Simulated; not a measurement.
# Ca11O12, r2SCAN: a self-consistent calculation at fixed positions

Program: an electronic-structure code (development build), plane waves with its own PAW datasets. The cell is a crystal's, with a point defect. It was generated, and needn't be a real material.

## Input

Lengths are in Å, energies in eV and positions fractional. Keys for the starting density, mixing and convergence are left out.

```yaml
crystal:
  lattice:
    - [0.0, 4.77448053, 4.77448053]
    - [4.77448053, 0.0, 4.77448053]
    - [7.16172079, 7.16172079, 0.0]
  atoms:
    - { symbol: Ca, position: [0.0, 0.0, 0.333333333] }
    - { symbol: Ca, position: [0.0, 0.0, 0.666666667] }
    - { symbol: Ca, position: [0.0, 0.5, 0.0] }
    - { symbol: Ca, position: [0.0, 0.5, 0.333333333] }
    - { symbol: Ca, position: [0.0, 0.5, 0.666666667] }
    - { symbol: Ca, position: [0.5, 0.0, 0.0] }
    - { symbol: Ca, position: [0.5, 0.0, 0.333333333] }
    - { symbol: Ca, position: [0.5, 0.0, 0.666666667] }
    - { symbol: Ca, position: [0.5, 0.5, 0.0] }
    - { symbol: Ca, position: [0.5, 0.5, 0.333333333] }
    - { symbol: Ca, position: [0.5, 0.5, 0.666666667] }
    - { symbol: O, position: [0.25, 0.25, 0.166666667] }
    - { symbol: O, position: [0.25, 0.25, 0.5] }
    - { symbol: O, position: [0.257891226, 0.257891226, 0.828072516], spin: 0.1667 }
    - { symbol: O, position: [0.257891226, 0.742108774, 0.171927484], spin: 0.1667 }
    - { symbol: O, position: [0.25, 0.75, 0.5] }
    - { symbol: O, position: [0.257891226, 0.742108774, 0.828072516], spin: 0.1667 }
    - { symbol: O, position: [0.742108774, 0.257891226, 0.171927484], spin: 0.1667 }
    - { symbol: O, position: [0.75, 0.25, 0.5] }
    - { symbol: O, position: [0.742108774, 0.257891226, 0.828072516], spin: 0.1667 }
    - { symbol: O, position: [0.742108774, 0.742108774, 0.171927484], spin: 0.1667 }
    - { symbol: O, position: [0.75, 0.75, 0.5] }
    - { symbol: O, position: [0.75, 0.75, 0.833333333] }
kpoints:
  mp_grid: { grid: [3, 3, 2], shift: [0.0, 0.0, 0.0] }
magnetization:
  spin_polarized: true
scf:
  occupations: { method: fermi_dirac }
hamiltonian:
  pseudopotentials: { kind: paw }
  xc: r2scan
basis:
  ecutwfc: 500
total_charge: -1
```

## Result

- Free energy: -26891.2297 eV per cell, -1169.1839 eV per atom (its zero depends on the PAW datasets)
- Energy extrapolated to zero smearing: -26891.1201 eV per cell
- Valence electrons: 183
- k-points at the start of the run: 8
- Spin: collinear
- Total spin moment of the cell: about 0.9 μB

Electrons near each atom are the smooth valence density's integral over a sphere (radii in Å: Ca 1.40, O 0.95). The spheres may overlap, only waves up to 11 Å⁻¹ are summed, and the values aren't ionic charges. The spin moments are the program's own, from other spheres that don't overlap.

| Atom | Electrons | Spin moment, μB |
|---|---|---|
| Ca 1 | 8.67 | 0.00 |
| Ca 2 | 8.67 | 0.00 |
| Ca 3 | 8.65 | 0.00 |
| Ca 4 | 8.67 | 0.00 |
| Ca 5 | 8.67 | 0.00 |
| Ca 6 | 8.65 | 0.00 |
| Ca 7 | 8.67 | 0.00 |
| Ca 8 | 8.67 | 0.00 |
| Ca 9 | 8.65 | 0.00 |
| Ca 10 | 8.77 | 0.00 |
| Ca 11 | 8.77 | 0.00 |
| O 12 | 5.72 | 0.00 |
| O 13 | 5.72 | 0.01 |
| O 14 | 5.66 | 0.14 |
| O 15 | 5.66 | 0.14 |
| O 16 | 5.72 | 0.02 |
| O 17 | 5.66 | 0.14 |
| O 18 | 5.66 | 0.14 |
| O 19 | 5.72 | 0.02 |
| O 20 | 5.66 | 0.14 |
| O 21 | 5.66 | 0.14 |
| O 22 | 5.72 | 0.01 |
| O 23 | 5.72 | 0.00 |

Long-wave Fourier components of the smooth valence density, as its integral over the cell times exp(-iG·r), in electrons:

| h k l | d, Å | Re | Im |
|---|---|---|---|
| 0 0 1 | 8.270 | -9.89 | 0.00 |
| 1 1 1 | 5.848 | -9.45 | 0.00 |
| 0 1 0 | 5.513 | -9.70 | 0.00 |
| 1 0 0 | 5.513 | -9.70 | 0.00 |
| 0 1 1 | 5.513 | -8.55 | 0.00 |
| 1 0 1 | 5.513 | -8.55 | 0.00 |
| 1 1 0 | 4.774 | -7.37 | 0.00 |
| 1 1 2 | 4.774 | -9.10 | 0.00 |
| 0 0 2 | 4.135 | -8.84 | 0.00 |
| 0 1 -1 | 4.011 | -7.73 | 0.00 |
| 1 0 -1 | 4.011 | -7.73 | 0.00 |
| 0 1 2 | 4.011 | -6.30 | 0.00 |
| 1 0 2 | 4.011 | -6.30 | 0.00 |
| 1 -1 0 | 3.376 | -5.98 | 0.00 |

This state isn't known to be the ground state.
